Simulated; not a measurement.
# Mn4Ir4, a composed functional: a self-consistent calculation at fixed positions

Program: an electronic-structure code (development build), plane waves with its own PAW datasets. The cell is disordered. It was generated, and needn't be a real material.

## Input

Lengths are in Å, energies in eV and positions fractional. Keys for the starting density, mixing and convergence are left out.

```yaml
crystal:
  lattice:
    - [4.564754, 1.17122, -0.041014]
    - [0.043386, 5.277672, 0.598019]
    - [0.562391, 0.315903, 5.029108]
  atoms:
    - { symbol: Mn, position: [0.245032, 0.434596, 0.784494] }
    - { symbol: Mn, position: [0.488372, 0.998805, 0.026198] }
    - { symbol: Mn, position: [0.648545, 0.798508, 0.486022] }
    - { symbol: Mn, position: [0.978569, 0.899971, 0.785384] }
    - { symbol: Ir, position: [0.665443, 0.333723, 0.440639] }
    - { symbol: Ir, position: [0.711445, 0.491287, 0.92598] }
    - { symbol: Ir, position: [0.180423, 0.728872, 0.32338] }
    - { symbol: Ir, position: [0.210754, 0.179887, 0.424737] }
kpoints:
  mp_grid: { grid: [4, 4, 4], shift: [0.0, 0.5, 0.0] }
magnetization:
  spin_polarized: false
scf:
  occupations: { method: fermi_dirac }
  lower_state_search: "off"
hamiltonian:
  pseudopotentials: { kind: paw }
  xc: { exchange: r2scan, correlation: pbesol }
basis:
  ecutwfc: 500
```

## Result

- Free energy: -63472.1642 eV per cell, -7934.0205 eV per atom (its zero depends on the PAW datasets)
- Energy extrapolated to zero smearing: -63471.9490 eV per cell
- Valence electrons: 128
- k-points at the start of the run: 32
- Spin: not polarised

Electrons near each atom are the smooth valence density's integral over a sphere (radii in Å: Mn 1.40, Ir 1.40). The spheres may overlap, only waves up to 11 Å⁻¹ are summed, and the values aren't ionic charges.

| Atom | Electrons |
|---|---|
| Mn 1 | 14.89 |
| Mn 2 | 14.64 |
| Mn 3 | 14.89 |
| Mn 4 | 14.62 |
| Ir 5 | 16.23 |
| Ir 6 | 15.98 |
| Ir 7 | 16.09 |
| Ir 8 | 16.32 |

Long-wave Fourier components of the smooth valence density, as its integral over the cell times exp(-iG·r), in electrons:

| h k l | d, Å | Re | Im |
|---|---|---|---|
| 0 1 0 | 5.078 | -1.29 | 3.39 |
| 0 0 1 | 4.979 | -13.5 | 4.48 |
| 1 0 0 | 4.546 | -8.21 | -2.24 |
| 1 1 0 | 3.879 | -2.98 | 1.34 |
| 0 1 1 | 3.859 | -0.06 | -4.76 |
| 1 0 1 | 3.487 | -8.91 | 12.2 |
| 1 1 1 | 3.365 | -14.6 | -0.42 |
| 0 1 -1 | 3.313 | -1.71 | 9.31 |
| 1 0 -1 | 3.241 | 1.46 | -6.03 |
| 1 -1 0 | 3.045 | 6.07 | -11.1 |
| 1 1 -1 | 2.826 | 7.09 | 1.53 |
| 1 -1 -1 | 2.647 | -5.18 | -23.8 |
| 1 -1 1 | 2.551 | -16.0 | 12.8 |
| 0 2 0 | 2.539 | 1.68 | 20.5 |

This state isn't known to be the ground state.
